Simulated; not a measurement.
# Rb2TeCl6, LDA: a self-consistent calculation at fixed positions

Program: an electronic-structure code (development build), plane waves with its own PAW datasets. The cell matches entry 1010397 of the Crystallography Open Database, at 1.000 times its volume per atom.

## Input

Lengths are in Å, energies in eV and positions fractional. Keys for the starting density, mixing and convergence are left out.

```yaml
crystal:
  lattice:
    - [0.0, 5.11072983, 5.11072983]
    - [5.11072983, 0.0, 5.11072983]
    - [5.11072983, 5.11072983, 0.0]
  atoms:
    - { symbol: Rb, position: [0.25, 0.25, 0.25] }
    - { symbol: Rb, position: [0.75, 0.75, 0.75] }
    - { symbol: Te, position: [0.0, 0.0, 0.0] }
    - { symbol: Cl, position: [0.76, 0.24, 0.24] }
    - { symbol: Cl, position: [0.24, 0.76, 0.24] }
    - { symbol: Cl, position: [0.24, 0.76, 0.76] }
    - { symbol: Cl, position: [0.76, 0.24, 0.76] }
    - { symbol: Cl, position: [0.24, 0.24, 0.76] }
    - { symbol: Cl, position: [0.76, 0.76, 0.24] }
kpoints:
  mp_grid: { grid: [3, 3, 3], shift: [0.0, 0.0, 0.0] }
magnetization:
  spin_polarized: false
scf:
  occupations: { method: methfessel_paxton, width: 0.1136 }
  lower_state_search: "off"
hamiltonian:
  pseudopotentials: { kind: paw }
  xc: lda
basis:
  ecutwfc: 420
```

## Result

- Free energy: -19444.2895 eV per cell, -2160.4766 eV per atom (its zero depends on the PAW datasets)
- Energy extrapolated to zero smearing: -19444.2895 eV per cell
- Valence electrons: 76
- k-points at the start of the run: 4
- Spin: not polarised

Electrons near each atom are the smooth valence density's integral over a sphere (radii in Å: Rb 1.40, Te 1.40, Cl 1.28). The spheres may overlap, only waves up to 11 Å⁻¹ are summed, and the values aren't ionic charges.

| Atom | Electrons |
|---|---|
| Rb 1 | 7.41 |
| Rb 2 | 7.41 |
| Te 3 | 14.10 |
| Cl 4 | 6.20 |
| Cl 5 | 6.20 |
| Cl 6 | 6.20 |
| Cl 7 | 6.20 |
| Cl 8 | 6.20 |
| Cl 9 | 6.20 |

Long-wave Fourier components of the smooth valence density, as its integral over the cell times exp(-iG·r), in electrons:

| h k l | d, Å | Re | Im |
|---|---|---|---|
| 0 0 1 | 5.901 | 15.6 | 0.00 |
| 0 1 0 | 5.901 | 15.6 | 0.00 |
| 1 0 0 | 5.901 | 15.6 | 0.00 |
| 1 1 1 | 5.901 | 15.6 | 0.00 |
| 0 1 1 | 5.111 | 10.8 | 0.00 |
| 1 0 1 | 5.111 | 10.8 | 0.00 |
| 1 1 0 | 5.111 | 10.8 | 0.00 |
| 0 1 -1 | 3.614 | 12.1 | 0.00 |
| 1 0 -1 | 3.614 | 12.1 | 0.00 |
| 1 1 2 | 3.614 | 12.1 | 0.00 |
| 1 2 1 | 3.614 | 12.1 | 0.00 |
| 1 -1 0 | 3.614 | 12.1 | 0.00 |
| 2 1 1 | 3.614 | 12.1 | 0.00 |
| 0 1 2 | 3.082 | 8.95 | 0.00 |

This state isn't known to be the ground state.
